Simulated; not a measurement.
# O12Ca4, a composed functional: a self-consistent calculation at fixed positions

Program: an electronic-structure code (development build), plane waves with its own PAW datasets. The cell is a known structure type with other elements put in, at an estimated volume. It was generated, and needn't be a real material.

## Input

Lengths are in Å, energies in eV and positions fractional. Keys for the starting density, mixing and convergence are left out.

```yaml
crystal:
  lattice:
    - [-3.974377, 3.974377, 3.273071]
    - [3.974377, -3.974377, 3.273071]
    - [3.974377, 3.974377, -3.273071]
  atoms:
    - { symbol: O, position: [0.787, 0.287, 0.074] }
    - { symbol: O, position: [0.287, 0.213, 0.5] }
    - { symbol: O, position: [0.213, 0.713, 0.926] }
    - { symbol: O, position: [0.713, 0.787, 0.5] }
    - { symbol: O, position: [0.275, 0.075, 0.35] }
    - { symbol: O, position: [0.075, 0.725, 0.8] }
    - { symbol: O, position: [0.725, 0.925, 0.65] }
    - { symbol: O, position: [0.925, 0.275, 0.2] }
    - { symbol: O, position: [0.225, 0.575, 0.8] }
    - { symbol: O, position: [0.425, 0.225, 0.65] }
    - { symbol: O, position: [0.775, 0.425, 0.2] }
    - { symbol: O, position: [0.575, 0.775, 0.35] }
    - { symbol: Ca, position: [0.25, 0.25, 0.0] }
    - { symbol: Ca, position: [0.75, 0.75, 0.0] }
    - { symbol: Ca, position: [0.75, 0.25, 0.5] }
    - { symbol: Ca, position: [0.25, 0.75, 0.5] }
kpoints:
  mp_grid: { grid: [4, 4, 3], shift: [0.0, 0.0, 0.5] }
magnetization:
  spin_polarized: false
scf:
  occupations: { method: cold, width: 0.1391 }
  lower_state_search: "off"
hamiltonian:
  pseudopotentials: { kind: paw }
  xc: { exchange: { rpw86: 0.65, pbe: 0.35 }, correlation: pbesol }
basis:
  ecutwfc: 420
```

## Result

- Free energy: -14157.8046 eV per cell, -884.8628 eV per atom (its zero depends on the PAW datasets)
- Energy extrapolated to zero smearing: -14157.8066 eV per cell
- Valence electrons: 112
- k-points at the start of the run: 17
- Spin: not polarised

Electrons near each atom are the smooth valence density's integral over a sphere (radii in Å: O 0.95, Ca 1.40). The spheres may overlap, only waves up to 11 Å⁻¹ are summed, and the values aren't ionic charges.

| Atom | Electrons |
|---|---|
| O 1 | 7.55 |
| O 2 | 7.55 |
| O 3 | 7.55 |
| O 4 | 7.55 |
| O 5 | 6.66 |
| O 6 | 6.66 |
| O 7 | 6.66 |
| O 8 | 6.66 |
| O 9 | 6.66 |
| O 10 | 6.66 |
| O 11 | 6.66 |
| O 12 | 6.66 |
| Ca 13 | 8.34 |
| Ca 14 | 8.34 |
| Ca 15 | 8.56 |
| Ca 16 | 8.56 |

Long-wave Fourier components of the smooth valence density, as its integral over the cell times exp(-iG·r), in electrons:

| h k l | d, Å | Re | Im |
|---|---|---|---|
| 1 -1 0 | 5.621 | -7.48 | 0.00 |
| 0 0 1 | 5.621 | -7.48 | 0.00 |
| 1 -1 1 | 3.974 | 2.75 | 0.00 |
| 1 -1 -1 | 3.974 | 2.75 | 0.00 |
| 1 1 -1 | 3.273 | 31.1 | 0.00 |
| 0 1 1 | 3.124 | -24.1 | 0.00 |
| 0 1 -2 | 3.124 | 24.1 | 0.00 |
| 1 0 1 | 3.124 | 24.1 | 0.00 |
| 1 0 -2 | 3.124 | -24.1 | 0.00 |
| 1 -2 0 | 3.124 | 24.1 | 0.00 |
| 1 -2 1 | 3.124 | -24.1 | 0.00 |
| 2 -1 0 | 3.124 | -24.1 | 0.00 |
| 2 -1 -1 | 3.124 | 24.1 | 0.00 |
| 0 2 -1 | 2.828 | -5.43 | 0.00 |

This state isn't known to be the ground state.
